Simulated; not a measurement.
# H4O8S2B, PBE: a self-consistent calculation at fixed positions

Program: an electronic-structure code (development build), plane waves with its own PAW datasets. The cell is a crystal's, with a point defect. It was generated, and needn't be a real material.

## Input

Lengths are in Å, energies in eV and positions fractional. Keys for the starting density, mixing and convergence are left out.

```yaml
crystal:
  lattice:
    - [4.383841, 2.721666, 0.011153]
    - [4.234483, -2.480431, 0.000187]
    - [-1.078931, -2.647091, -8.505009]
  atoms:
    - { symbol: H, position: [0.339526, 0.798178, 0.855409] }
    - { symbol: H, position: [0.84614, 0.510465, 0.648217] }
    - { symbol: H, position: [0.660758, 0.195917, 0.147528] }
    - { symbol: H, position: [0.160568, 0.489487, 0.3589] }
    - { symbol: O, position: [0.600958, 0.903667, 0.82107] }
    - { symbol: O, position: [0.767207, 0.22589, 0.673599] }
    - { symbol: O, position: [0.402879, 0.087526, 0.174483] }
    - { symbol: O, position: [0.234667, 0.775578, 0.32399] }
    - { symbol: S, position: [0.825655, 0.923236, 0.748618] }
    - { symbol: S, position: [0.173259, 0.079408, 0.248056] }
    - { symbol: O, position: [0.166344, 0.754778, 0.877546] }
    - { symbol: O, position: [0.861309, 0.711951, 0.618574] }
    - { symbol: O, position: [0.836082, 0.240594, 0.120332] }
    - { symbol: O, position: [0.139615, 0.28305, 0.379672] }
    - { symbol: B, position: [0.656012, 0.289362, 0.412911] }
kpoints:
  mp_grid: { grid: [4, 4, 2], shift: [0.0, 0.5, 0.0] }
magnetization:
  spin_polarized: true
scf:
  occupations: { method: fermi_dirac }
hamiltonian:
  pseudopotentials: { kind: paw }
  xc: pbe
total_charge: -1
basis:
  ecutwfc: 420
```

## Result

- Free energy: -6546.0343 eV per cell, -436.4023 eV per atom (its zero depends on the PAW datasets)
- Energy extrapolated to zero smearing: -6545.9742 eV per cell
- Valence electrons: 68
- k-points at the start of the run: 16
- Spin: collinear
- Total spin moment of the cell: about 1.3 μB

Electrons near each atom are the smooth valence density's integral over a sphere (radii in Å: H 0.66, O 0.95, S 1.32, B 1.15). The spheres may overlap, only waves up to 11 Å⁻¹ are summed, and the values aren't ionic charges. The spin moments are the program's own, from other spheres that don't overlap.

| Atom | Electrons | Spin moment, μB |
|---|---|---|
| H 1 | 0.80 | 0.00 |
| H 2 | 0.84 | 0.00 |
| H 3 | 0.74 | 0.00 |
| H 4 | 0.80 | 0.01 |
| O 5 | 5.85 | 0.01 |
| O 6 | 5.94 | 0.01 |
| O 7 | 5.84 | 0.02 |
| O 8 | 5.94 | 0.02 |
| S 9 | 9.11 | 0.02 |
| S 10 | 9.13 | 0.01 |
| O 11 | 5.89 | 0.01 |
| O 12 | 5.93 | 0.01 |
| O 13 | 5.89 | 0.02 |
| O 14 | 5.92 | 0.02 |
| B 15 | 2.17 | 0.46 |

Long-wave Fourier components of the smooth valence density, as its integral over the cell times exp(-iG·r), in electrons:

| h k l | d, Å | Re | Im |
|---|---|---|---|
| 0 0 1 | 8.498 | -2.53 | -1.41 |
| 1 0 -1 | 4.474 | 14.4 | -2.30 |
| 1 0 0 | 4.327 | 6.69 | 1.79 |
| 1 1 0 | 4.274 | 1.78 | 0.40 |
| 0 1 0 | 4.258 | 13.4 | -1.77 |
| 0 0 2 | 4.249 | -17.9 | 1.51 |
| 0 1 1 | 4.144 | -8.62 | 1.50 |
| 1 1 -1 | 4.013 | 15.6 | 0.45 |
| 1 0 -2 | 3.671 | -18.0 | 1.55 |
| 1 1 1 | 3.649 | -8.03 | -1.45 |
| 0 1 -1 | 3.540 | 19.9 | 1.56 |
| 1 0 1 | 3.439 | -21.7 | -0.81 |
| 0 1 2 | 3.352 | -22.0 | -1.57 |
| 1 1 -2 | 3.209 | 1.26 | -1.08 |

This state isn't known to be the ground state.
